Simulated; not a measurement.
# Mn2Fe4Si2, r2SCAN: a self-consistent calculation at fixed positions

Program: an electronic-structure code (development build), plane waves with its own PAW datasets. The cell is disordered. It was generated, and needn't be a real material.

## Input

Lengths are in Å, energies in eV and positions fractional. Keys for the starting density, mixing and convergence are left out.

```yaml
crystal:
  lattice:
    - [5.564534, 0.213687, -0.413015]
    - [-1.039268, 3.593538, -0.067367]
    - [-0.200392, -0.496907, 4.676929]
  atoms:
    - { symbol: Mn, position: [0.08361, 0.972697, 0.119282] }
    - { symbol: Mn, position: [0.474515, 0.417922, 0.504366] }
    - { symbol: Fe, position: [0.817952, 0.918316, 0.475125] }
    - { symbol: Fe, position: [0.889026, 0.475688, 0.752728] }
    - { symbol: Fe, position: [0.777256, 0.368918, 0.194631] }
    - { symbol: Fe, position: [0.225097, 0.842847, 0.58484] }
    - { symbol: Si, position: [0.65628, 0.865101, 0.877925] }
    - { symbol: Si, position: [0.401227, 0.404441, 0.014917] }
kpoints:
  mp_grid: { grid: [4, 5, 4], shift: [0.0, 0.0, 0.5] }
magnetization:
  spin_polarized: false
scf:
  occupations: { method: fermi_dirac, width: 0.069 }
  lower_state_search: "off"
hamiltonian:
  pseudopotentials: { kind: paw }
  xc: r2scan
basis:
  ecutwfc: 500
```

## Result

- Free energy: -27022.4354 eV per cell, -3377.8044 eV per atom (its zero depends on the PAW datasets)
- Energy extrapolated to zero smearing: -27022.3391 eV per cell
- Valence electrons: 102
- k-points at the start of the run: 40
- Spin: not polarised

Electrons near each atom are the smooth valence density's integral over a sphere (radii in Å: Mn 1.40, Fe 1.40, Si 1.40). The spheres may overlap, only waves up to 11 Å⁻¹ are summed, and the values aren't ionic charges.

| Atom | Electrons |
|---|---|
| Mn 1 | 15.00 |
| Mn 2 | 15.26 |
| Fe 3 | 16.62 |
| Fe 4 | 16.54 |
| Fe 5 | 16.69 |
| Fe 6 | 16.01 |
| Si 7 | 4.51 |
| Si 8 | 4.06 |

Long-wave Fourier components of the smooth valence density, as the integral over the cell of the density times exp(-iG·r), in electrons:

| h k l | d, Å | Re | Im |
|---|---|---|---|
| 1 0 0 | 5.361 | 16.2 | 14.1 |
| 0 0 1 | 4.627 | -19.8 | -1.25 |
| 1 0 -1 | 3.797 | 4.09 | 1.29 |
| 0 1 0 | 3.597 | -2.05 | 2.06 |
| 1 -1 0 | 3.417 | 1.18 | -23.8 |
| 1 0 1 | 3.267 | 17.0 | 1.71 |
| 0 1 -1 | 3.056 | 7.70 | -1.38 |
| 1 -1 1 | 2.800 | -7.84 | -13.8 |
| 1 -1 -1 | 2.700 | -7.83 | 7.98 |
| 1 1 0 | 2.687 | 24.4 | -6.84 |
| 2 0 0 | 2.680 | -11.5 | 13.5 |
| 0 1 1 | 2.663 | -10.5 | -18.2 |
| 1 1 -1 | 2.531 | -7.77 | -2.94 |
| 2 0 -1 | 2.488 | 15.4 | -15.9 |

This state isn't known to be the ground state. Spin polarisation was switched off, and a magnetic state may lie much lower.
